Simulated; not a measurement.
# K2Se2Na2, LC-ωPBE: a self-consistent calculation at fixed positions

Program: an electronic-structure code (development build), plane waves with its own PAW datasets. The cell is a known structure type with other elements put in, at an estimated volume. It was generated, and needn't be a real material.

## Input

Lengths are in Å, energies in eV and positions fractional. Keys for the starting density, mixing and convergence are left out.

```yaml
crystal:
  lattice:
    - [4.901138, 0.0, 0.0]
    - [0.0, 4.901138, 0.0]
    - [0.0, 0.0, 7.942987]
  atoms:
    - { symbol: K, position: [0.25, 0.25, 0.65] }
    - { symbol: K, position: [0.75, 0.75, 0.35] }
    - { symbol: Se, position: [0.25, 0.25, 0.21] }
    - { symbol: Se, position: [0.75, 0.75, 0.79] }
    - { symbol: Na, position: [0.75, 0.25, 0.0] }
    - { symbol: Na, position: [0.25, 0.75, 0.0] }
kpoints:
  mp_grid: { grid: [2, 2, 1], shift: [0, 0, 0] }
magnetization:
  spin_polarized: false
scf:
  occupations: { method: fermi_dirac }
hamiltonian:
  pseudopotentials: { kind: paw }
  xc: lc_wpbe
basis:
  ecutwfc: 420
```

## Result

The hybrid ran on the mesh above. Its free energy and density were then corrected to a 4×4×3 mesh, by adding the change that a PBE run showed between the two meshes.

- Free energy: -17001.8999 eV per cell, -2833.6500 eV per atom (its zero depends on the PAW datasets)
- Valence electrons: 68
- k-points at the start of the run: 3
- Spin: not polarised

Electrons near each atom are the smooth valence density's integral over a sphere (radii in Å: K 1.40, Se 1.40, Na 1.40). The spheres may overlap, only waves up to 11 Å⁻¹ are summed, and the values aren't ionic charges.

| Atom | Electrons |
|---|---|
| K 1 | 7.80 |
| K 2 | 7.80 |
| Se 3 | 15.02 |
| Se 4 | 15.02 |
| Na 5 | 8.26 |
| Na 6 | 8.26 |

Long-wave Fourier components of the smooth valence density, as the integral over the cell of the density times exp(-iG·r), in electrons:

| h k l | d, Å | Re | Im |
|---|---|---|---|
| 0 0 1 | 7.943 | 15.1 | 0.00 |
| 0 1 1 | 4.171 | -15.2 | 0.00 |
| 0 1 -1 | 4.171 | 15.2 | 0.00 |
| 1 0 1 | 4.171 | -15.2 | 0.00 |
| 1 0 -1 | 4.171 | 15.2 | 0.00 |
| 0 0 2 | 3.971 | -11.8 | 0.00 |
| 1 1 0 | 3.466 | -21.2 | 0.00 |
| 1 -1 0 | 3.466 | 21.2 | 0.00 |
| 1 1 1 | 3.176 | 14.2 | 0.00 |
| 1 1 -1 | 3.176 | 14.2 | 0.00 |
| 1 -1 1 | 3.176 | -14.2 | 0.00 |
| 1 -1 -1 | 3.176 | -14.2 | 0.00 |
| 0 1 2 | 3.086 | -20.6 | 0.00 |
| 0 1 -2 | 3.086 | 20.6 | 0.00 |

This state isn't known to be the ground state.
